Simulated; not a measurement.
# NSH, PBE: a self-consistent calculation at fixed positions

Program: an electronic-structure code (development build), plane waves with its own PAW datasets. The system is an isolated atom, molecule or cluster in a periodic box.

## Input

Lengths are in Å, energies in eV and positions fractional. Keys for the starting density, mixing and convergence are left out.

```yaml
crystal:
  lattice:
    - [13.366632, 0.0, 0.0]
    - [0.0, 11.540694, 0.0]
    - [0.0, 0.0, 11.391198]
  atoms:
    - { symbol: "N", position: [0.470719794, 0.477159668, 0.516578202] }
    - { symbol: S, position: [0.588022364, 0.522840332, 0.483421798] }
    - { symbol: H, position: [0.411977636, 0.521015721, 0.507783444] }
kpoints:
  mp_grid: { grid: [1, 1, 1], shift: [0.0, 0.0, 0.0] }
magnetization:
  spin_polarized: false
scf:
  occupations: { method: gaussian, width: 0.1337 }
  lower_state_search: "off"
hamiltonian:
  pseudopotentials: { kind: paw }
  xc: pbe
basis:
  ecutwfc: 420
```

## Result

- Free energy: -1299.0292 eV per cell, -433.0097 eV per atom (its zero depends on the PAW datasets)
- Energy extrapolated to zero smearing: -1298.9986 eV per cell
- Valence electrons: 12
- k-points at the start of the run: 1
- Spin: not polarised

Electrons near each atom are the smooth valence density's integral over a sphere (radii in Å: N 1.02, S 1.32, H 0.66). The spheres may overlap, only waves up to 11 Å⁻¹ are summed, and the values aren't ionic charges.

| Atom | Electrons |
|---|---|
| N 1 | 5.01 |
| S 2 | 5.34 |
| H 3 | 1.11 |

Long-wave Fourier components of the smooth valence density, as its integral over the cell times exp(-iG·r), in electrons:

| h k l | d, Å | Re | Im |
|---|---|---|---|
| 1 0 0 | 13.367 | -10.6 | 1.66 |
| 0 1 0 | 11.541 | -11.3 | 0.13 |
| 0 0 1 | 11.391 | -11.4 | 0.00 |
| 1 1 0 | 8.735 | 9.46 | -1.51 |
| 1 -1 0 | 8.735 | 10.4 | -1.48 |
| 1 0 1 | 8.670 | 10.5 | -1.59 |
| 1 0 -1 | 8.670 | 9.64 | -1.44 |
| 0 1 1 | 8.107 | 10.9 | -0.12 |
| 0 1 -1 | 8.107 | 10.5 | -0.08 |
| 1 1 1 | 6.932 | -9.57 | 1.49 |
| 1 1 -1 | 6.932 | -8.46 | 1.24 |
| 1 -1 1 | 6.932 | -10.1 | 1.42 |
| 1 -1 -1 | 6.932 | -9.72 | 1.32 |
| 2 0 0 | 6.683 | 7.07 | -2.10 |

This state isn't known to be the ground state.
